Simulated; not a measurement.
# Rh3In3Tm3, PBE: a self-consistent calculation at fixed positions

Program: an electronic-structure code (development build), plane waves with its own PAW datasets. The cell is strained, with displaced atoms. It was generated, and needn't be a real material.

## Input

Lengths are in Å, energies in eV and positions fractional. Keys for the starting density, mixing and convergence are left out.

```yaml
crystal:
  lattice:
    - [3.773008, 6.582902, -0.266218]
    - [-3.751368, 6.570408, -0.085047]
    - [-0.092255, -0.10327, 3.765981]
  atoms:
    - { symbol: Rh, position: [0.032643, 0.992129, 0.519017] }
    - { symbol: In, position: [0.789099, 0.2363, 0.979158] }
    - { symbol: In, position: [0.305603, 0.946823, 0.963652] }
    - { symbol: In, position: [0.985272, 0.709697, 0.960104] }
    - { symbol: Tm, position: [0.396859, 0.558794, 0.47859] }
    - { symbol: Tm, position: [0.563229, 0.016698, 0.530271] }
    - { symbol: Tm, position: [0.981994, 0.422421, 0.498392] }
    - { symbol: Rh, position: [0.337517, 0.330013, 0.918573] }
    - { symbol: Rh, position: [0.683354, 0.658019, 0.992999] }
kpoints:
  mp_grid: { grid: [3, 3, 5], shift: [0.0, 0.5, 0.5] }
magnetization:
  spin_polarized: false
scf:
  occupations: { method: fermi_dirac }
  lower_state_search: "off"
hamiltonian:
  pseudopotentials: { kind: paw }
  xc: pbe
basis:
  ecutwfc: 420
```

## Result

- Free energy: -74739.9210 eV per cell, -8304.4357 eV per atom (its zero depends on the PAW datasets)
- Energy extrapolated to zero smearing: -74739.3390 eV per cell
- Valence electrons: 159
- k-points at the start of the run: 23
- Spin: not polarised

Electrons near each atom are the smooth valence density's integral over a sphere (radii in Å: Rh 1.40, In 1.40, Tm 1.40). The spheres may overlap, only waves up to 11 Å⁻¹ are summed, and the values aren't ionic charges.

| Atom | Electrons |
|---|---|
| Rh 1 | 16.36 |
| In 2 | 11.64 |
| In 3 | 11.76 |
| In 4 | 11.70 |
| Tm 5 | 20.97 |
| Tm 6 | 21.01 |
| Tm 7 | 21.07 |
| Rh 8 | 16.40 |
| Rh 9 | 16.41 |

Long-wave Fourier components of the smooth valence density, as its integral over the cell times exp(-iG·r), in electrons:

| h k l | d, Å | Re | Im |
|---|---|---|---|
| 1 1 0 | 6.569 | -9.04 | -0.44 |
| 1 0 0 | 6.529 | -4.16 | -2.94 |
| 0 1 0 | 6.521 | -8.71 | -0.84 |
| 2 1 0 | 3.786 | 15.4 | -26.9 |
| 1 2 0 | 3.782 | 8.72 | 3.57 |
| 1 -1 0 | 3.759 | -2.40 | 7.90 |
| 0 0 1 | 3.759 | -15.1 | 14.6 |
| 1 0 -1 | 3.359 | -5.29 | 8.75 |
| 1 1 -1 | 3.341 | -0.17 | 2.23 |
| 2 2 0 | 3.285 | 22.7 | -0.22 |
| 0 1 1 | 3.278 | 1.38 | 11.0 |
| 2 0 0 | 3.264 | 24.4 | 15.5 |
| 0 2 0 | 3.261 | 29.6 | -0.87 |
| 0 1 -1 | 3.235 | -6.57 | 0.96 |

This state isn't known to be the ground state.
